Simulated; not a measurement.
# Na2C4Ag2N4, r2SCAN: a self-consistent calculation at fixed positions

Program: an electronic-structure code (development build), plane waves with its own PAW datasets. The cell matches entry 2020359 of the Crystallography Open Database, at 0.982 times its volume per atom.

## Input

Lengths are in Å, energies in eV and positions fractional. Keys for the starting density, mixing and convergence are left out.

```yaml
crystal:
  lattice:
    - [0.0, 3.687575, 0.0]
    - [3.266137, -1.843787, 0.0]
    - [0.616739, 0.0, -17.230118]
  atoms:
    - { symbol: Na, position: [0.9611, 0.0, 0.25] }
    - { symbol: Na, position: [0.0389, 0.0, 0.75] }
    - { symbol: C, position: [0.8008, 0.3862, 0.8911] }
    - { symbol: C, position: [0.4146, 0.6138, 0.6089] }
    - { symbol: C, position: [0.1992, 0.6138, 0.1089] }
    - { symbol: C, position: [0.5854, 0.3862, 0.3911] }
    - { symbol: Ag, position: [0.5, 0.5, 0.5] }
    - { symbol: Ag, position: [0.0, 0.5, 0.0] }
    - { symbol: "N", position: [0.693, 0.3216, 0.8282] }
    - { symbol: "N", position: [0.3714, 0.6784, 0.6718] }
    - { symbol: "N", position: [0.307, 0.6784, 0.1718] }
    - { symbol: "N", position: [0.6286, 0.3216, 0.3282] }
kpoints:
  mp_grid: { grid: [6, 6, 1], shift: [0.0, 0.0, 0.0] }
magnetization:
  spin_polarized: false
scf:
  occupations: { method: fermi_dirac, width: 0.0166 }
  lower_state_search: "off"
hamiltonian:
  pseudopotentials: { kind: paw }
  xc: r2scan
basis:
  ecutwfc: 500
```

## Result

- Free energy: -20731.0751 eV per cell, -1727.5896 eV per atom (its zero depends on the PAW datasets)
- Energy extrapolated to zero smearing: -20731.0751 eV per cell
- Valence electrons: 92
- k-points at the start of the run: 13
- Spin: not polarised

Electrons near each atom are the smooth valence density's integral over a sphere (radii in Å: Na 1.40, C 1.06, Ag 1.40, N 1.02). The spheres may overlap, only waves up to 11 Å⁻¹ are summed, and the values aren't ionic charges.

| Atom | Electrons |
|---|---|
| Na 1 | 8.25 |
| Na 2 | 8.25 |
| C 3 | 4.70 |
| C 4 | 4.70 |
| C 5 | 4.70 |
| C 6 | 4.70 |
| Ag 7 | 18.32 |
| Ag 8 | 18.32 |
| N 9 | 5.38 |
| N 10 | 5.38 |
| N 11 | 5.38 |
| N 12 | 5.38 |

Long-wave Fourier components of the smooth valence density, as the integral over the cell of the density times exp(-iG·r), in electrons:

| h k l | d, Å | Re | Im |
|---|---|---|---|
| 0 0 2 | 8.615 | 11.2 | 0.00 |
| 0 0 4 | 4.308 | 28.3 | 0.00 |
| 0 1 0 | 3.264 | -26.7 | 0.00 |
| 1 0 0 | 3.211 | 3.09 | 0.00 |
| 1 -1 0 | 3.211 | 3.09 | 0.00 |
| 1 0 1 | 3.166 | 32.4 | 0.00 |
| 1 -1 -1 | 3.166 | -32.4 | 0.00 |
| 1 0 -1 | 3.146 | 30.9 | 0.00 |
| 1 -1 1 | 3.146 | -30.9 | 0.00 |
| 0 1 2 | 3.089 | -21.0 | 0.00 |
| 1 0 2 | 3.026 | -25.4 | 0.00 |
| 1 -1 -2 | 3.026 | -25.4 | 0.00 |
| 0 1 -2 | 3.017 | -52.9 | 0.00 |
| 1 0 -2 | 2.991 | 6.37 | 0.00 |

This state isn't known to be the ground state.
